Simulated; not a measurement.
# K2MoBr6Na, r2SCAN: a self-consistent calculation at fixed positions

Program: an electronic-structure code (development build), plane waves with its own PAW datasets. The cell is a known structure type with other elements put in, then strained and with its atoms displaced. It was generated, and needn't be a real material.

## Input

Lengths are in Å, energies in eV and positions fractional. Keys for the starting density, mixing and convergence are left out.

```yaml
crystal:
  lattice:
    - [0.004795, 5.176653, 5.187571]
    - [5.152777, 0.06002, 5.132346]
    - [5.172784, 5.141434, 0.040014]
  atoms:
    - { symbol: K, position: [0.714982, 0.757284, 0.740666] }
    - { symbol: K, position: [0.275817, 0.266779, 0.236672] }
    - { symbol: Mo, position: [0.507597, 0.449069, 0.513126] }
    - { symbol: Br, position: [0.27421, 0.707041, 0.756599] }
    - { symbol: Br, position: [0.717142, 0.280424, 0.742196] }
    - { symbol: Br, position: [0.735062, 0.262842, 0.226713] }
    - { symbol: Br, position: [0.264408, 0.747189, 0.246283] }
    - { symbol: Br, position: [0.712436, 0.753671, 0.24896] }
    - { symbol: Br, position: [0.28315, 0.25614, 0.713954] }
    - { symbol: Na, position: [0.019643, 0.998453, 0.992704] }
kpoints:
  mp_grid: { grid: [3, 3, 3], shift: [0.0, 0.0, 0.0] }
magnetization:
  spin_polarized: false
scf:
  occupations: { method: fermi_dirac }
  lower_state_search: "off"
hamiltonian:
  pseudopotentials: { kind: paw }
  xc: r2scan
basis:
  ecutwfc: 500
```

## Result

- Free energy: -26308.9555 eV per cell, -2630.8955 eV per atom (its zero depends on the PAW datasets)
- Energy extrapolated to zero smearing: -26308.8066 eV per cell
- Valence electrons: 83
- k-points at the start of the run: 14
- Spin: not polarised

Electrons near each atom are the smooth valence density's integral over a sphere (radii in Å: K 1.40, Mo 1.40, Br 1.40, Na 1.40). The spheres may overlap, only waves up to 11 Å⁻¹ are summed, and the values aren't ionic charges.

| Atom | Electrons |
|---|---|
| K 1 | 7.80 |
| K 2 | 7.80 |
| Mo 3 | 13.06 |
| Br 4 | 6.20 |
| Br 5 | 6.34 |
| Br 6 | 6.24 |
| Br 7 | 6.20 |
| Br 8 | 6.18 |
| Br 9 | 6.50 |
| Na 10 | 8.47 |

Long-wave Fourier components of the smooth valence density, as its integral over the cell times exp(-iG·r), in electrons:

| h k l | d, Å | Re | Im |
|---|---|---|---|
| 1 1 1 | 5.979 | -1.94 | -2.68 |
| 1 0 0 | 5.972 | -12.1 | -0.59 |
| 0 0 1 | 5.917 | -3.72 | 1.09 |
| 0 1 0 | 5.886 | -6.68 | -3.42 |
| 0 1 1 | 5.160 | 15.0 | 1.95 |
| 1 1 0 | 5.139 | 15.6 | 3.33 |
| 1 0 1 | 5.128 | 15.3 | -2.84 |
| 2 1 1 | 3.664 | 19.5 | -0.15 |
| 1 0 -1 | 3.647 | 20.1 | 0.20 |
| 1 1 2 | 3.646 | 19.7 | 1.87 |
| 1 2 1 | 3.636 | 18.8 | 0.73 |
| 1 -1 0 | 3.629 | 19.7 | -2.88 |
| 0 1 -1 | 3.597 | 19.0 | 4.04 |
| 2 1 0 | 3.117 | 4.05 | -3.59 |

This state isn't known to be the ground state.
